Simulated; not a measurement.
# Mn2Pd3Sb2, PBE: a self-consistent calculation at fixed positions

Program: an electronic-structure code (development build), plane waves with its own PAW datasets. The cell is a crystal's, with a point defect. It was generated, and needn't be a real material.

## Input

Lengths are in Å, energies in eV and positions fractional. Keys for the starting density, mixing and convergence are left out.

```yaml
crystal:
  lattice:
    - [-3.194733, -0.024803, 3.109639]
    - [3.212399, -0.023274, 3.127305]
    - [0.001529, 6.366861, -0.048077]
  atoms:
    - { symbol: Mn, position: [0.983939, 0.003581, 0.014533] }
    - { symbol: Mn, position: [0.497935, 0.507457, 0.508775] }
    - { symbol: Pd, position: [0.022397, 0.498085, 0.260934] }
    - { symbol: Pd, position: [0.49937, 0.011912, 0.73678] }
    - { symbol: Pd, position: [0.488508, 0.009825, 0.235876] }
    - { symbol: Sb, position: [0.007762, 0.010648, 0.483126] }
    - { symbol: Sb, position: [0.492889, 0.499573, 0.008836] }
kpoints:
  mp_grid: { grid: [4, 4, 3], shift: [0.0, 0.5, 0.5] }
magnetization:
  spin_polarized: false
scf:
  occupations: { method: fermi_dirac }
  lower_state_search: "off"
hamiltonian:
  pseudopotentials: { kind: paw }
  xc: pbe
basis:
  ecutwfc: 420
```

## Result

- Free energy: -41682.6733 eV per cell, -5954.6676 eV per atom (its zero depends on the PAW datasets)
- Energy extrapolated to zero smearing: -41682.3718 eV per cell
- Valence electrons: 114
- k-points at the start of the run: 24
- Spin: not polarised

Electrons near each atom are the smooth valence density's integral over a sphere (radii in Å: Mn 1.40, Pd 1.40, Sb 1.40). The spheres may overlap, only waves up to 11 Å⁻¹ are summed, and the values aren't ionic charges.

| Atom | Electrons |
|---|---|
| Mn 1 | 14.24 |
| Mn 2 | 14.22 |
| Pd 3 | 17.50 |
| Pd 4 | 17.35 |
| Pd 5 | 17.51 |
| Sb 6 | 13.20 |
| Sb 7 | 13.16 |

Long-wave Fourier components of the smooth valence density, as its integral over the cell times exp(-iG·r), in electrons:

| h k l | d, Å | Re | Im |
|---|---|---|---|
| 0 0 1 | 6.366 | -1.00 | -18.7 |
| 0 1 0 | 4.481 | 14.6 | -2.68 |
| 1 0 0 | 4.456 | -14.8 | -3.14 |
| 0 1 -1 | 3.683 | 3.77 | -11.2 |
| 1 0 -1 | 3.670 | 4.38 | 16.8 |
| 0 1 1 | 3.646 | 3.56 | 10.9 |
| 1 0 1 | 3.632 | -1.04 | -13.9 |
| 1 -1 0 | 3.204 | 3.65 | 1.81 |
| 0 0 2 | 3.183 | 3.43 | -4.76 |
| 1 1 0 | 3.118 | 3.48 | 2.14 |
| 1 -1 -1 | 2.862 | -0.57 | -8.55 |
| 1 -1 1 | 2.861 | 1.86 | 9.86 |
| 1 1 -1 | 2.817 | 0.18 | -6.93 |
| 1 1 1 | 2.784 | 1.23 | 11.4 |

This state isn't known to be the ground state.
